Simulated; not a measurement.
# Eu3Ga4Ni4, PBE: a self-consistent calculation at fixed positions

Program: an electronic-structure code (development build), plane waves with its own PAW datasets. The cell is a slab in vacuum. It was generated, and needn't be a real material.

## Input

Lengths are in Å, energies in eV and positions fractional. Keys for the starting density, mixing and convergence are left out.

```yaml
crystal:
  lattice:
    - [6.505124, 0.0, 0.0]
    - [-2.322496, -6.321882, 0.0]
    - [0.0, 0.0, 12.970098]
  atoms:
    - { symbol: Eu, position: [0.450143, 0.926626, 0.06776] }
    - { symbol: Eu, position: [0.921413, 0.398859, 0.069419] }
    - { symbol: Eu, position: [0.202653, 0.212527, 0.281279] }
    - { symbol: Ga, position: [0.473266, 0.48012, 0.091586] }
    - { symbol: Ga, position: [0.680904, 0.093572, 0.271243] }
    - { symbol: Ga, position: [0.967584, 0.949567, 0.035784] }
    - { symbol: Ga, position: [0.107769, 0.690817, 0.26566] }
    - { symbol: Ni, position: [0.83996, 0.834609, 0.363766] }
    - { symbol: Ni, position: [0.695606, 0.455031, 0.28769] }
    - { symbol: Ni, position: [0.820978, 0.800902, 0.175834] }
    - { symbol: Ni, position: [0.458059, 0.685452, 0.271865] }
kpoints:
  mp_grid: { grid: [3, 3, 1], shift: [0.5, 0.5, 0.0] }
magnetization:
  spin_polarized: false
scf:
  occupations: { method: fermi_dirac }
  lower_state_search: "off"
hamiltonian:
  pseudopotentials: { kind: paw }
  xc: pbe
basis:
  ecutwfc: 420
```

## Result

- Free energy: -64769.1554 eV per cell, -5888.1050 eV per atom (its zero depends on the PAW datasets)
- Energy extrapolated to zero smearing: -64767.7254 eV per cell
- Valence electrons: 175
- k-points at the start of the run: 5
- Spin: not polarised

Electrons near each atom are the smooth valence density's integral over a sphere (radii in Å: Eu 1.40, Ga 1.40, Ni 1.38). The spheres may overlap, only waves up to 11 Å⁻¹ are summed, and the values aren't ionic charges.

| Atom | Electrons |
|---|---|
| Eu 1 | 14.74 |
| Eu 2 | 14.72 |
| Eu 3 | 14.70 |
| Ga 4 | 11.83 |
| Ga 5 | 11.98 |
| Ga 6 | 12.05 |
| Ga 7 | 12.06 |
| Ni 8 | 17.38 |
| Ni 9 | 17.45 |
| Ni 10 | 17.79 |
| Ni 11 | 17.57 |

Long-wave Fourier components of the smooth valence density, as its integral over the cell times exp(-iG·r), in electrons:

| h k l | d, Å | Re | Im |
|---|---|---|---|
| 0 0 1 | 12.970 | 36.3 | -129 |
| 0 0 2 | 6.485 | -45.8 | -12.0 |
| 0 1 0 | 6.322 | 0.76 | 31.7 |
| 1 0 0 | 6.106 | 1.71 | 33.0 |
| 0 1 1 | 5.683 | 27.8 | 5.33 |
| 0 1 -1 | 5.683 | -23.1 | -6.23 |
| 1 0 1 | 5.524 | 25.7 | 3.07 |
| 1 0 -1 | 5.524 | -24.9 | -4.92 |
| 1 -1 0 | 5.425 | 25.7 | 1.55 |
| 1 -1 1 | 5.005 | -6.99 | -17.6 |
| 1 -1 -1 | 5.005 | -8.18 | 24.3 |
| 0 1 2 | 4.527 | 13.3 | -9.46 |
| 0 1 -2 | 4.527 | 13.9 | -14.9 |
| 1 0 2 | 4.446 | 8.07 | -4.79 |

This state isn't known to be the ground state.
